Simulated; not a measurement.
# Pr2GdGe4Zr4, PBE: a self-consistent calculation at fixed positions

Program: an electronic-structure code (development build), plane waves with its own PAW datasets. The cell is a crystal's, with a point defect. It was generated, and needn't be a real material.

## Input

Lengths are in Å, energies in eV and positions fractional. Keys for the starting density, mixing and convergence are left out.

```yaml
crystal:
  lattice:
    - [-0.034616, 7.117466, -0.127652]
    - [4.487254, -0.022467, -0.019025]
    - [2.257878, 3.684934, -7.432356]
  atoms:
    - { symbol: Pr, position: [0.986767, 0.986084, 0.007679] }
    - { symbol: Gd, position: [0.35541, 0.870601, 0.259584] }
    - { symbol: Pr, position: [0.633477, 0.167723, 0.757331] }
    - { symbol: Ge, position: [0.685988, 0.474165, 0.996211] }
    - { symbol: Ge, position: [0.307551, 0.484336, 0.002819] }
    - { symbol: Ge, position: [0.206719, 0.232987, 0.56668] }
    - { symbol: Ge, position: [0.776706, 0.786016, 0.42651] }
    - { symbol: Zr, position: [0.640796, 0.347338, 0.360613] }
    - { symbol: Zr, position: [0.029234, 0.343546, 0.337235] }
    - { symbol: Zr, position: [0.346141, 0.659573, 0.65645] }
    - { symbol: Zr, position: [0.960668, 0.672013, 0.647394] }
kpoints:
  mp_grid: { grid: [3, 4, 3], shift: [0.5, 0.5, 0.0] }
magnetization:
  spin_polarized: false
scf:
  occupations: { method: fermi_dirac }
  lower_state_search: "off"
hamiltonian:
  pseudopotentials: { kind: paw }
  xc: pbe
basis:
  ecutwfc: 420
```

## Result

- Free energy: -57113.3261 eV per cell, -5192.1206 eV per atom (its zero depends on the PAW datasets)
- Energy extrapolated to zero smearing: -57112.4943 eV per cell
- Valence electrons: 148
- k-points at the start of the run: 18
- Spin: not polarised

Electrons near each atom are the smooth valence density's integral over a sphere (radii in Å: Pr 1.40, Gd 1.40, Ge 1.40, Zr 1.40). The spheres may overlap, only waves up to 11 Å⁻¹ are summed, and the values aren't ionic charges.

| Atom | Electrons |
|---|---|
| Pr 1 | 10.45 |
| Gd 2 | 15.99 |
| Pr 3 | 10.58 |
| Ge 4 | 13.11 |
| Ge 5 | 13.15 |
| Ge 6 | 13.37 |
| Ge 7 | 13.44 |
| Zr 8 | 10.33 |
| Zr 9 | 10.39 |
| Zr 10 | 10.27 |
| Zr 11 | 10.39 |

Long-wave Fourier components of the smooth valence density, as its integral over the cell times exp(-iG·r), in electrons:

| h k l | d, Å | Re | Im |
|---|---|---|---|
| 0 0 1 | 7.355 | -11.3 | -5.92 |
| 1 0 1 | 6.498 | -8.19 | 2.76 |
| 1 0 0 | 6.314 | -2.45 | -3.38 |
| 0 1 1 | 4.302 | -4.09 | -8.62 |
| 0 1 0 | 4.281 | -15.2 | 0.59 |
| 1 0 2 | 4.108 | -13.2 | 1.49 |
| 1 0 -1 | 3.970 | -7.91 | -1.67 |
| 1 -1 0 | 3.812 | 7.08 | -1.96 |
| 1 1 1 | 3.778 | 7.26 | 4.38 |
| 0 0 2 | 3.678 | 13.6 | 2.09 |
| 2 0 1 | 3.557 | 11.0 | 2.41 |
| 1 -1 1 | 3.402 | 1.12 | 3.05 |
| 1 1 2 | 3.398 | 2.39 | 8.34 |
| 1 -1 -1 | 3.368 | -0.36 | -6.01 |

This state isn't known to be the ground state.
